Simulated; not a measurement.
# Zn2H4O4, PBE: a self-consistent calculation at fixed positions

Program: an electronic-structure code (development build), plane waves with its own PAW datasets. The cell is a known structure type with other elements put in, at an estimated volume. It was generated, and needn't be a real material.

## Input

Lengths are in Å, energies in eV and positions fractional. Keys for the starting density, mixing and convergence are left out.

```yaml
crystal:
  lattice:
    - [-0.083539, 0.0, 3.148034]
    - [5.239939, 0.0, 0.0]
    - [2.5782, 4.728804, 1.574017]
  atoms:
    - { symbol: Zn, position: [0.84746, 0.84746, 0.30508] }
    - { symbol: Zn, position: [0.15254, 0.15254, 0.69492] }
    - { symbol: H, position: [0.162532, 0.675914, 0.67609] }
    - { symbol: H, position: [0.838622, 0.352004, 0.32391] }
    - { symbol: H, position: [0.832, 0.5, 0.0] }
    - { symbol: O, position: [0.489, 0.115, 0.0] }
    - { symbol: O, position: [0.2154, 0.5994, 0.5592] }
    - { symbol: O, position: [0.7746, 0.1586, 0.4408] }
    - { symbol: H, position: [0.25, 0.666, 0.0] }
    - { symbol: O, position: [0.942, 0.687, 0.0] }
kpoints:
  mp_grid: { grid: [6, 4, 4], shift: [0.0, 0.0, 0.0] }
magnetization:
  spin_polarized: false
scf:
  occupations: { method: fermi_dirac, width: 0.1202 }
  lower_state_search: "off"
hamiltonian:
  pseudopotentials: { kind: paw }
  xc: pbe
basis:
  ecutwfc: 420
```

## Result

- Free energy: -8969.7354 eV per cell, -896.9735 eV per atom (its zero depends on the PAW datasets)
- Energy extrapolated to zero smearing: -8969.7344 eV per cell
- Valence electrons: 52
- k-points at the start of the run: 52
- Spin: not polarised

Electrons near each atom are the smooth valence density's integral over a sphere (radii in Å: Zn 1.40, H 0.66, O 0.95). The spheres may overlap, only waves up to 11 Å⁻¹ are summed, and the values aren't ionic charges.

| Atom | Electrons |
|---|---|
| Zn 1 | 11.47 |
| Zn 2 | 11.47 |
| H 3 | 1.29 |
| H 4 | 1.29 |
| H 5 | 0.90 |
| O 6 | 5.57 |
| O 7 | 5.95 |
| O 8 | 5.95 |
| H 9 | 1.02 |
| O 10 | 6.00 |

Long-wave Fourier components of the smooth valence density, as the integral over the cell of the density times exp(-iG·r), in electrons:

| h k l | d, Å | Re | Im |
|---|---|---|---|
| 0 0 1 | 4.729 | -5.34 | 0.00 |
| 0 1 0 | 4.582 | 10.4 | 0.45 |
| 0 1 1 | 4.582 | 10.4 | 0.45 |
| 1 0 0 | 2.987 | 11.8 | 1.25 |
| 1 0 1 | 2.987 | 11.8 | 1.25 |
| 1 -1 0 | 2.730 | 4.93 | -1.88 |
| 0 1 2 | 2.701 | -10.3 | 4.47 |
| 0 1 -1 | 2.701 | -10.3 | 4.47 |
| 1 1 1 | 2.667 | 2.90 | -0.39 |
| 0 2 1 | 2.619 | 14.8 | 0.89 |
| 1 -1 1 | 2.365 | -2.66 | -11.0 |
| 1 -1 -1 | 2.365 | -2.66 | -11.0 |
| 0 0 2 | 2.364 | 1.86 | 0.00 |
| 1 1 0 | 2.323 | -5.02 | 9.55 |

This state isn't known to be the ground state.
